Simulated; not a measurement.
# Mo4Se8Ga, r2SCAN: a self-consistent calculation at fixed positions

Program: an electronic-structure code (development build), plane waves with its own PAW datasets. The cell is disordered. It was generated, and needn't be a real material.

## Input

Lengths are in Å, energies in eV and positions fractional. Keys for the starting density, mixing and convergence are left out.

```yaml
crystal:
  lattice:
    - [6.364445, 1.44354, -0.803388]
    - [0.716429, 6.565158, -0.550915]
    - [-0.451973, -0.161754, 7.171145]
  atoms:
    - { symbol: Mo, position: [0.138989, 0.391183, 0.386504] }
    - { symbol: Se, position: [0.561174, 0.733701, 0.902176] }
    - { symbol: Se, position: [0.139993, 0.131252, 0.827111] }
    - { symbol: Se, position: [0.8972, 0.856704, 0.096287] }
    - { symbol: Se, position: [0.709373, 0.445062, 0.167871] }
    - { symbol: Se, position: [0.068436, 0.005925, 0.45926] }
    - { symbol: Ga, position: [0.570503, 0.154165, 0.285306] }
    - { symbol: Mo, position: [0.188815, 0.571388, 0.822525] }
    - { symbol: Mo, position: [0.778899, 0.795783, 0.525961] }
    - { symbol: Mo, position: [0.746001, 0.373238, 0.621306] }
    - { symbol: Se, position: [0.258652, 0.975921, 0.156539] }
    - { symbol: Se, position: [0.399529, 0.658737, 0.380764] }
    - { symbol: Se, position: [0.46646, 0.155243, 0.688149] }
kpoints:
  mp_grid: { grid: [3, 3, 3], shift: [0.5, 0.0, 0.0] }
magnetization:
  spin_polarized: false
scf:
  occupations: { method: cold, width: 0.0183 }
  lower_state_search: "off"
hamiltonian:
  pseudopotentials: { kind: paw }
  xc: r2scan
basis:
  ecutwfc: 500
```

## Result

- Free energy: -67473.9642 eV per cell, -5190.3049 eV per atom (its zero depends on the PAW datasets)
- Energy extrapolated to zero smearing: -67473.9641 eV per cell
- Valence electrons: 197
- k-points at the start of the run: 14
- Spin: not polarised

Electrons near each atom are the smooth valence density's integral over a sphere (radii in Å: Mo 1.40, Se 1.40, Ga 1.40). The spheres may overlap, only waves up to 11 Å⁻¹ are summed, and the values aren't ionic charges.

| Atom | Electrons |
|---|---|
| Mo 1 | 12.15 |
| Se 2 | 14.91 |
| Se 3 | 15.00 |
| Se 4 | 14.87 |
| Se 5 | 14.87 |
| Se 6 | 15.03 |
| Ga 7 | 11.91 |
| Mo 8 | 12.07 |
| Mo 9 | 12.14 |
| Mo 10 | 12.17 |
| Se 11 | 15.05 |
| Se 12 | 15.01 |
| Se 13 | 14.99 |

Long-wave Fourier components of the smooth valence density, as the integral over the cell of the density times exp(-iG·r), in electrons:

| h k l | d, Å | Re | Im |
|---|---|---|---|
| 0 0 1 | 7.049 | -11.9 | -10.1 |
| 0 1 0 | 6.242 | 14.2 | 2.86 |
| 1 0 0 | 6.121 | -6.18 | -6.35 |
| 1 1 0 | 5.295 | 5.12 | -18.1 |
| 1 0 -1 | 5.040 | -7.27 | 0.94 |
| 0 1 -1 | 4.803 | -4.92 | 17.9 |
| 1 1 -1 | 4.667 | -3.06 | 7.62 |
| 0 1 1 | 4.553 | 12.4 | 11.7 |
| 1 0 1 | 4.293 | 4.54 | -0.69 |
| 1 1 1 | 3.902 | -4.51 | -29.0 |
| 1 -1 0 | 3.805 | 19.3 | -16.3 |
| 0 0 2 | 3.525 | -10.6 | 6.18 |
| 1 -1 -1 | 3.447 | 14.3 | -8.98 |
| 1 0 -2 | 3.292 | -15.9 | 15.1 |

This state isn't known to be the ground state.
